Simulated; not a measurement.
# NH3, r2SCAN: a self-consistent calculation at fixed positions

Program: an electronic-structure code (development build), plane waves with its own PAW datasets. The system is an isolated atom, molecule or cluster in a periodic box.

## Input

Lengths are in Å, energies in eV and positions fractional. Keys for the starting density, mixing and convergence are left out.

```yaml
crystal:
  lattice:
    - [11.013077, 0.0, 0.0]
    - [0.0, 11.54917, 0.0]
    - [0.0, 0.0, 11.38628]
  atoms:
    - { symbol: "N", position: [0.487083919, 0.503726444, 0.481856056] }
    - { symbol: H, position: [0.542750129, 0.563974888, 0.442262781] }
    - { symbol: H, position: [0.457249871, 0.542631415, 0.557737219] }
    - { symbol: H, position: [0.541756021, 0.436025112, 0.50439956] }
kpoints:
  mp_grid: { grid: [1, 1, 1], shift: [0.0, 0.0, 0.0] }
magnetization:
  spin_polarized: false
scf:
  occupations: { method: fermi_dirac, width: 0.0495 }
  lower_state_search: "off"
hamiltonian:
  pseudopotentials: { kind: paw }
  xc: r2scan
basis:
  ecutwfc: 500
```

## Result

- Free energy: -433.6392 eV per cell, -108.4098 eV per atom (its zero depends on the PAW datasets)
- Energy extrapolated to zero smearing: -433.6392 eV per cell
- Valence electrons: 8
- k-points at the start of the run: 1
- Spin: not polarised

Electrons near each atom are the smooth valence density's integral over a sphere (radii in Å: N 1.02, H 0.66). The spheres may overlap, only waves up to 11 Å⁻¹ are summed, and the values aren't ionic charges.

| Atom | Electrons |
|---|---|
| N 1 | 5.42 |
| H 2 | 0.94 |
| H 3 | 0.95 |
| H 4 | 0.96 |

Long-wave Fourier components of the smooth valence density, as its integral over the cell times exp(-iG·r), in electrons:

| h k l | d, Å | Re | Im |
|---|---|---|---|
| 0 1 0 | 11.549 | -7.62 | 0.32 |
| 0 0 1 | 11.386 | -7.61 | -0.62 |
| 1 0 0 | 11.013 | -7.62 | -0.27 |
| 0 1 1 | 8.108 | 7.28 | 0.30 |
| 0 1 -1 | 8.108 | 7.20 | -0.87 |
| 1 1 0 | 7.970 | 7.29 | -0.03 |
| 1 -1 0 | 7.970 | 7.21 | 0.58 |
| 1 0 1 | 7.916 | 7.28 | 0.84 |
| 1 0 -1 | 7.916 | 7.21 | -0.34 |
| 1 1 1 | 6.529 | -7.01 | -0.51 |
| 1 1 -1 | 6.529 | -6.87 | 0.53 |
| 1 -1 1 | 6.529 | -6.86 | -1.14 |
| 1 -1 -1 | 6.529 | -6.87 | 0.07 |
| 0 2 0 | 5.775 | 6.58 | -0.58 |

This state isn't known to be the ground state.
